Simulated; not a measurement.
# Sn2P2O6H2, a composed functional: a self-consistent calculation at fixed positions

Program: an electronic-structure code (development build), plane waves with its own PAW datasets. The cell is a known structure type with other elements put in, at an estimated volume, with no exact symmetry. It was generated, and needn't be a real material.

## Input

Lengths are in Å, energies in eV and positions fractional. Keys for the starting density, mixing and convergence are left out.

```yaml
crystal:
  lattice:
    - [4.63392555, -0.18919783, 4.19347671]
    - [3.54707409, -6.23118268, 0.24898579]
    - [2.31188084, 0.10418671, -4.10469324]
  atoms:
    - { symbol: Sn, position: [0.761188, 0.27172, 0.825787] }
    - { symbol: Sn, position: [0.029627, 0.726296, 0.58052] }
    - { symbol: P, position: [0.340395, 0.295445, 0.211396] }
    - { symbol: P, position: [0.656537, 0.724078, 0.031879] }
    - { symbol: O, position: [0.573677, 0.156855, 0.196523] }
    - { symbol: O, position: [0.792124, 0.835063, 0.839973] }
    - { symbol: O, position: [0.140624, 0.450146, 0.998572] }
    - { symbol: O, position: [0.599694, 0.567036, 0.911601] }
    - { symbol: O, position: [0.375607, 0.404989, 0.444907] }
    - { symbol: O, position: [0.79958, 0.600225, 0.348061] }
    - { symbol: H, position: [0.255573, 0.148667, 0.379009] }
    - { symbol: H, position: [0.420282, 0.854714, 0.97849] }
kpoints:
  mp_grid: { grid: [4, 3, 4], shift: [0.0, 0.5, 0.5] }
magnetization:
  spin_polarized: true
scf:
  occupations: { method: fermi_dirac }
hamiltonian:
  pseudopotentials: { kind: paw }
  xc:
    exchange: { pbe: { weight: 1.0, kappa: 0.72, mu: 0.2575 } }
    correlation: { pbe: 1.0 }
basis:
  ecutwfc: 420
```

## Result

- Free energy: -17078.0234 eV per cell, -1423.1686 eV per atom (its zero depends on the PAW datasets)
- Energy extrapolated to zero smearing: -17078.0234 eV per cell
- Valence electrons: 76
- k-points at the start of the run: 24
- Spin: collinear, with every site's spin moment under 0.01 μB

Electrons near each atom are the smooth valence density's integral over a sphere (radii in Å: Sn 1.40, P 1.39, O 0.95, H 0.66). The spheres may overlap, only waves up to 11 Å⁻¹ are summed, and the values aren't ionic charges.

| Atom | Electrons |
|---|---|
| Sn 1 | 12.00 |
| Sn 2 | 12.11 |
| P 3 | 11.10 |
| P 4 | 9.07 |
| O 5 | 6.00 |
| O 6 | 5.77 |
| O 7 | 6.22 |
| O 8 | 5.98 |
| O 9 | 5.92 |
| O 10 | 6.01 |
| H 11 | 0.72 |
| H 12 | 0.85 |

Long-wave Fourier components of the smooth valence density, as its integral over the cell times exp(-iG·r), in electrons:

| h k l | d, Å | Re | Im |
|---|---|---|---|
| 0 1 0 | 6.178 | -17.7 | 0.91 |
| 1 1 0 | 5.580 | -4.03 | 17.9 |
| 1 0 0 | 5.351 | 0.61 | 15.8 |
| 0 0 1 | 4.351 | 5.55 | 6.49 |
| 0 1 1 | 4.260 | -6.00 | -7.59 |
| 1 0 -1 | 4.127 | 1.92 | 0.41 |
| 1 1 -1 | 3.539 | -2.00 | -22.9 |
| 1 2 0 | 3.498 | 1.36 | -8.81 |
| 1 -1 -1 | 3.334 | 0.26 | 18.1 |
| 1 1 1 | 3.332 | 1.03 | 1.33 |
| 1 -1 0 | 3.331 | 1.55 | -9.88 |
| 0 1 -1 | 3.117 | 5.20 | -7.36 |
| 0 2 0 | 3.089 | -13.5 | -0.94 |
| 2 1 0 | 3.045 | 5.30 | 11.5 |

This state isn't known to be the ground state.
